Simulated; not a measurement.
# EuRbO2, r2SCAN with spin-orbit coupling: a self-consistent calculation at fixed positions

Program: an electronic-structure code (development build), plane waves with its own PAW datasets. The cell matches entry 1534331 of the Crystallography Open Database, at 0.976 times its volume per atom.

## Input

Lengths are in Å, energies in eV and positions fractional. Keys for the starting density, mixing and convergence are left out.

```yaml
crystal:
  lattice:
    - [3.54301, 0.0, 0.0]
    - [-1.771505, 3.068344, 0.0]
    - [-1.771505, 1.022781, 6.457166]
  atoms:
    - { symbol: Eu, position: [0.5, 0.5, 0.5], spin: 7, spin_axis: [-0.26154, 0.151, 0.95331] }
    - { symbol: Rb, position: [0.0, 0.0, 0.0] }
    - { symbol: O, position: [0.22, 0.78, 0.66] }
    - { symbol: O, position: [0.78, 0.22, 0.34] }
kpoints:
  mp_grid: { grid: [6, 6, 3], shift: [0.5, 0.5, 0.0] }
magnetization:
  noncollinear: true
  spin_orbit: true
scf:
  occupations: { method: fermi_dirac }
hamiltonian:
  pseudopotentials: { kind: paw_fr }
  xc: r2scan
basis:
  ecutwfc: 500
```

## Result

- Free energy: -13177.8612 eV per cell, -3294.4653 eV per atom (its zero depends on the PAW datasets)
- Energy extrapolated to zero smearing: -13177.8489 eV per cell
- Valence electrons: 38
- k-points at the start of the run: 54
- Spin: spinor wavefunctions
- Total spin moment of the cell: about (-1.6, 0.9, 5.7) μB

Electrons near each atom are the smooth valence density's integral over a sphere (radii in Å: Eu 1.40, Rb 1.40, O 0.95). The spheres may overlap, only waves up to 11 Å⁻¹ are summed, and the values aren't ionic charges. The spin moments are the program's own, under a smooth weight round each atom that overlaps its neighbours', so an atom can show some of a neighbour's spin and they needn't add up to the total.

| Atom | Electrons | Spin moment (x, y, z), μB |
|---|---|---|
| Eu 1 | 14.93 | -1.52, 0.88, 5.54 |
| Rb 2 | 7.50 | 0.00, 0.00, 0.00 |
| O 3 | 5.71 | -0.02, 0.01, 0.07 |
| O 4 | 5.71 | -0.02, 0.01, 0.07 |

Long-wave Fourier components of the smooth valence density, as its integral over the cell times exp(-iG·r), in electrons:

| h k l | d, Å | Re | Im |
|---|---|---|---|
| 0 0 1 | 6.457 | -13.6 | 0.00 |
| 0 0 2 | 3.229 | 10.6 | 0.00 |
| 0 1 0 | 3.031 | -3.70 | 0.00 |
| 1 0 0 | 3.031 | -3.70 | 0.00 |
| 1 -1 -1 | 3.031 | -3.70 | 0.00 |
| 0 1 1 | 2.925 | 4.99 | 0.00 |
| 1 0 -1 | 2.925 | 4.99 | 0.00 |
| 1 -1 0 | 2.925 | 4.99 | 0.00 |
| 0 1 -1 | 2.592 | 17.8 | 0.00 |
| 1 0 1 | 2.592 | 17.8 | 0.00 |
| 1 -1 -2 | 2.592 | 17.8 | 0.00 |
| 0 1 2 | 2.405 | 1.39 | 0.00 |
| 1 0 -2 | 2.405 | 1.39 | 0.00 |
| 1 -1 1 | 2.405 | 1.39 | 0.00 |

This state isn't known to be the ground state.
